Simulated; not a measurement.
# K2TiCl4, r2SCAN: a self-consistent calculation at fixed positions

Program: an electronic-structure code (development build), plane waves with its own PAW datasets. The cell is a known structure type with other elements put in, then strained and with its atoms displaced. It was generated, and needn't be a real material.

## Input

Lengths are in Å, energies in eV and positions fractional. Keys for the starting density, mixing and convergence are left out.

```yaml
crystal:
  lattice:
    - [-0.006885, 5.098214, 0.024131]
    - [5.13314, -0.006885, 0.006993]
    - [2.552404, 2.508662, -7.700259]
  atoms:
    - { symbol: K, position: [0.349048, 0.360782, 0.291906] }
    - { symbol: K, position: [0.644818, 0.646065, 0.718738] }
    - { symbol: Ti, position: [0.053711, 0.963086, 0.997023] }
    - { symbol: Cl, position: [0.696028, 0.199213, 0.663353] }
    - { symbol: Cl, position: [0.181187, 0.632451, 0.690553] }
    - { symbol: Cl, position: [0.369488, 0.834806, 0.322866] }
    - { symbol: Cl, position: [0.828962, 0.369489, 0.301901] }
kpoints:
  mp_grid: { grid: [4, 4, 3], shift: [0.5, 0.5, 0.5] }
magnetization:
  spin_polarized: false
scf:
  occupations: { method: fermi_dirac, width: 0.1004 }
  lower_state_search: "off"
hamiltonian:
  pseudopotentials: { kind: paw }
  xc: r2scan
basis:
  ecutwfc: 500
```

## Result

- Free energy: -9926.7772 eV per cell, -1418.1110 eV per atom (its zero depends on the PAW datasets)
- Energy extrapolated to zero smearing: -9926.6441 eV per cell
- Valence electrons: 58
- k-points at the start of the run: 24
- Spin: not polarised

Electrons near each atom are the smooth valence density's integral over a sphere (radii in Å: K 1.40, Ti 1.40, Cl 1.28). The spheres may overlap, only waves up to 11 Å⁻¹ are summed, and the values aren't ionic charges.

| Atom | Electrons |
|---|---|
| K 1 | 8.12 |
| K 2 | 8.13 |
| Ti 3 | 10.12 |
| Cl 4 | 6.24 |
| Cl 5 | 6.25 |
| Cl 6 | 6.24 |
| Cl 7 | 6.25 |

Long-wave Fourier components of the smooth valence density, as its integral over the cell times exp(-iG·r), in electrons:

| h k l | d, Å | Re | Im |
|---|---|---|---|
| 0 0 1 | 7.715 | -3.68 | -0.06 |
| 0 1 0 | 4.875 | -2.55 | 1.90 |
| 0 1 1 | 4.867 | 1.97 | 2.28 |
| 1 0 0 | 4.854 | -0.16 | -2.21 |
| 1 0 1 | 4.827 | 2.00 | -1.94 |
| 0 0 2 | 3.858 | -15.3 | 0.24 |
| 0 1 -1 | 3.638 | 18.0 | 2.93 |
| 1 0 -1 | 3.638 | 18.3 | -3.95 |
| 0 1 2 | 3.628 | 18.5 | 1.74 |
| 1 -1 0 | 3.622 | 1.12 | -2.84 |
| 1 1 1 | 3.612 | 2.35 | 1.38 |
| 1 0 2 | 3.604 | 19.0 | -4.05 |
| 1 -1 -1 | 3.285 | 11.0 | -5.13 |
| 1 1 0 | 3.283 | 11.8 | -2.25 |

This state isn't known to be the ground state.
